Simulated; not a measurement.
# Hf8Au4, a composed functional: a self-consistent calculation at fixed positions

Program: an electronic-structure code (development build), plane waves with its own PAW datasets. The cell is disordered. It was generated, and needn't be a real material.

## Input

Lengths are in Å, energies in eV and positions fractional. Keys for the starting density, mixing and convergence are left out.

```yaml
crystal:
  lattice:
    - [6.52943, -0.578497, -1.000867]
    - [0.073625, 6.930305, -1.448646]
    - [1.342229, -0.162036, 5.290917]
  atoms:
    - { symbol: Hf, position: [0.622437, 0.687192, 0.56429] }
    - { symbol: Hf, position: [0.809708, 0.528398, 0.061688] }
    - { symbol: Hf, position: [0.316388, 0.565714, 0.219018] }
    - { symbol: Hf, position: [0.303922, 0.967122, 0.62835] }
    - { symbol: Hf, position: [0.49827, 0.343863, 0.745615] }
    - { symbol: Hf, position: [0.168508, 0.600804, 0.746258] }
    - { symbol: Hf, position: [0.705573, 0.040389, 0.379561] }
    - { symbol: Hf, position: [0.897986, 0.934473, 0.86932] }
    - { symbol: Au, position: [0.109585, 0.268741, 0.954045] }
    - { symbol: Au, position: [0.88683, 0.395085, 0.467241] }
    - { symbol: Au, position: [0.267077, 0.211911, 0.324126] }
    - { symbol: Au, position: [0.052256, 0.847072, 0.264803] }
kpoints:
  mp_grid: { grid: [3, 3, 4], shift: [0.0, 0.5, 0.5] }
magnetization:
  spin_polarized: false
scf:
  occupations: { method: fermi_dirac, width: 0.0136 }
  lower_state_search: "off"
hamiltonian:
  pseudopotentials: { kind: paw }
  xc: { exchange: r2scan, correlation: pbesol }
basis:
  ecutwfc: 500
```

## Result

- Free energy: -178664.5984 eV per cell, -14888.7165 eV per atom (its zero depends on the PAW datasets)
- Energy extrapolated to zero smearing: -178664.5942 eV per cell
- Valence electrons: 284
- k-points at the start of the run: 18
- Spin: not polarised

Electrons near each atom are the smooth valence density's integral over a sphere (radii in Å: Hf 1.40, Au 1.40). The spheres may overlap, only waves up to 11 Å⁻¹ are summed, and the values aren't ionic charges.

| Atom | Electrons |
|---|---|
| Hf 1 | 24.25 |
| Hf 2 | 24.09 |
| Hf 3 | 24.21 |
| Hf 4 | 24.26 |
| Hf 5 | 24.24 |
| Hf 6 | 24.27 |
| Hf 7 | 24.08 |
| Hf 8 | 24.15 |
| Au 9 | 18.36 |
| Au 10 | 18.18 |
| Au 11 | 18.14 |
| Au 12 | 18.23 |

Long-wave Fourier components of the smooth valence density, as its integral over the cell times exp(-iG·r), in electrons:

| h k l | d, Å | Re | Im |
|---|---|---|---|
| 0 1 0 | 6.898 | -20.4 | 8.35 |
| 1 0 0 | 6.597 | 14.9 | -11.7 |
| 0 0 1 | 5.299 | -22.4 | 11.4 |
| 1 -1 0 | 4.823 | 19.1 | -2.83 |
| 0 1 -1 | 4.740 | -19.5 | -6.11 |
| 1 1 0 | 4.714 | 1.44 | 15.9 |
| 1 0 1 | 4.328 | 46.7 | -14.0 |
| 1 -1 1 | 4.040 | 39.9 | 1.25 |
| 1 0 -1 | 3.959 | 31.4 | 8.69 |
| 0 1 1 | 3.814 | -26.1 | -5.29 |
| 1 1 -1 | 3.684 | 7.26 | 13.5 |
| 0 2 0 | 3.449 | 36.7 | -0.23 |
| 1 1 1 | 3.380 | 5.48 | 21.4 |
| 2 0 0 | 3.299 | -39.0 | 6.94 |

This state isn't known to be the ground state.
